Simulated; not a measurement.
# Sn2Na2, PBE: a self-consistent calculation at fixed positions

Program: an electronic-structure code (development build), plane waves with its own PAW datasets. The cell is a known structure type with other elements put in, then strained and with its atoms displaced. It was generated, and needn't be a real material.

## Input

Lengths are in Å, energies in eV and positions fractional. Keys for the starting density, mixing and convergence are left out.

```yaml
crystal:
  lattice:
    - [-0.080749, 3.701512, 3.738143]
    - [3.604723, -0.01958, 3.676974]
    - [3.637745, 3.673364, -0.052601]
  atoms:
    - { symbol: Sn, position: [0.457214, 0.514589, 0.467627] }
    - { symbol: Sn, position: [0.719027, 0.79521, 0.740469] }
    - { symbol: Na, position: [0.985831, 0.966272, 0.059093] }
    - { symbol: Na, position: [0.29315, 0.245235, 0.198173] }
kpoints:
  mp_grid: { grid: [4, 4, 4], shift: [0.5, 0.0, 0.0] }
magnetization:
  spin_polarized: false
scf:
  occupations: { method: fermi_dirac, width: 0.0727 }
  lower_state_search: "off"
hamiltonian:
  pseudopotentials: { kind: paw }
  xc: pbe
basis:
  ecutwfc: 420
```

## Result

- Free energy: -15021.4677 eV per cell, -3755.3669 eV per atom (its zero depends on the PAW datasets)
- Energy extrapolated to zero smearing: -15021.4522 eV per cell
- Valence electrons: 46
- k-points at the start of the run: 32
- Spin: not polarised

Electrons near each atom are the smooth valence density's integral over a sphere (radii in Å: Sn 1.40, Na 1.40). The spheres may overlap, only waves up to 11 Å⁻¹ are summed, and the values aren't ionic charges.

| Atom | Electrons |
|---|---|
| Sn 1 | 12.21 |
| Sn 2 | 12.21 |
| Na 3 | 8.34 |
| Na 4 | 8.34 |

Long-wave Fourier components of the smooth valence density, as the integral over the cell of the density times exp(-iG·r), in electrons:

| h k l | d, Å | Re | Im |
|---|---|---|---|
| 1 0 0 | 4.335 | -6.73 | 0.96 |
| 0 0 1 | 4.290 | -1.50 | -1.50 |
| 0 1 0 | 4.240 | 0.09 | 5.05 |
| 1 1 1 | 4.210 | -3.10 | -7.29 |
| 1 1 0 | 3.732 | -0.22 | 6.41 |
| 1 0 1 | 3.697 | -1.02 | -0.43 |
| 0 1 1 | 3.660 | 0.54 | -0.48 |
| 1 0 -1 | 2.654 | 25.2 | 0.69 |
| 2 1 1 | 2.629 | 25.1 | 4.45 |
| 0 1 -1 | 2.624 | 24.7 | -2.86 |
| 1 -1 0 | 2.618 | 25.2 | 3.18 |
| 1 1 2 | 2.584 | 24.2 | 3.91 |
| 1 2 1 | 2.574 | 25.7 | 1.41 |
| 2 1 0 | 2.268 | 3.33 | -1.44 |

This state isn't known to be the ground state.
